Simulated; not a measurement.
# V2P2Na2O10, r2SCAN: a self-consistent calculation at fixed positions

Program: an electronic-structure code (development build), plane waves with its own PAW datasets. The cell is disordered. It was generated, and needn't be a real material.

## Input

Lengths are in Å, energies in eV and positions fractional. Keys for the starting density, mixing and convergence are left out.

```yaml
crystal:
  lattice:
    - [6.880484, 1.718927, 0.284615]
    - [0.48216, 8.15883, 0.611095]
    - [-0.343615, -1.171399, 6.992454]
  atoms:
    - { symbol: V, position: [0.787669, 0.648401, 0.79621] }
    - { symbol: V, position: [0.259125, 0.39259, 0.34868] }
    - { symbol: P, position: [0.326765, 0.664101, 0.049518] }
    - { symbol: P, position: [0.224855, 0.363431, 0.845276] }
    - { symbol: Na, position: [0.356833, 0.973347, 0.582621] }
    - { symbol: Na, position: [0.834636, 0.197945, 0.379177] }
    - { symbol: O, position: [0.777898, 0.537853, 0.187286] }
    - { symbol: O, position: [0.906911, 0.249734, 0.817868] }
    - { symbol: O, position: [0.296559, 0.0859, 0.041318] }
    - { symbol: O, position: [0.90596, 0.827538, 0.157505] }
    - { symbol: O, position: [0.57942, 0.826931, 0.203475] }
    - { symbol: O, position: [0.759596, 0.026027, 0.80001] }
    - { symbol: O, position: [0.557716, 0.58889, 0.437787] }
    - { symbol: O, position: [0.542106, 0.405947, 0.693755] }
    - { symbol: O, position: [0.977831, 0.850859, 0.570993] }
    - { symbol: O, position: [0.554344, 0.213149, 0.028227] }
kpoints:
  mp_grid: { grid: [3, 3, 3], shift: [0.5, 0.0, 0.5] }
magnetization:
  spin_polarized: false
scf:
  occupations: { method: fermi_dirac, width: 0.1146 }
  lower_state_search: "off"
hamiltonian:
  pseudopotentials: { kind: paw }
  xc: r2scan
basis:
  ecutwfc: 500
```

## Result

- Free energy: -15957.0961 eV per cell, -997.3185 eV per atom (its zero depends on the PAW datasets)
- Energy extrapolated to zero smearing: -15956.4848 eV per cell
- Valence electrons: 114
- k-points at the start of the run: 14
- Spin: not polarised

Electrons near each atom are the smooth valence density's integral over a sphere (radii in Å: V 1.40, P 1.39, Na 1.40, O 0.95). The spheres may overlap, only waves up to 11 Å⁻¹ are summed, and the values aren't ionic charges.

| Atom | Electrons |
|---|---|
| V 1 | 11.08 |
| V 2 | 11.19 |
| P 3 | 3.51 |
| P 4 | 3.62 |
| Na 5 | 8.03 |
| Na 6 | 8.03 |
| O 7 | 5.16 |
| O 8 | 5.16 |
| O 9 | 5.17 |
| O 10 | 5.14 |
| O 11 | 5.13 |
| O 12 | 5.10 |
| O 13 | 5.19 |
| O 14 | 5.19 |
| O 15 | 5.19 |
| O 16 | 5.15 |

Long-wave Fourier components of the smooth valence density, as its integral over the cell times exp(-iG·r), in electrons:

| h k l | d, Å | Re | Im |
|---|---|---|---|
| 0 1 0 | 7.788 | -4.59 | -3.14 |
| 0 0 1 | 7.066 | -0.33 | 0.47 |
| 1 0 0 | 6.767 | -6.41 | 14.3 |
| 1 1 0 | 6.085 | -7.14 | 0.65 |
| 0 1 -1 | 5.465 | 2.16 | -4.37 |
| 0 1 1 | 5.029 | 2.29 | 4.38 |
| 1 0 -1 | 4.937 | 8.53 | 2.20 |
| 1 0 1 | 4.838 | -8.61 | 9.61 |
| 1 1 -1 | 4.814 | -13.8 | 0.80 |
| 1 -1 0 | 4.488 | 15.5 | -4.04 |
| 1 1 1 | 4.432 | -8.56 | 4.64 |
| 1 2 0 | 3.918 | 7.54 | -10.7 |
| 0 2 0 | 3.894 | -1.90 | 1.29 |
| 1 -1 1 | 3.849 | 7.65 | -7.78 |

This state isn't known to be the ground state.
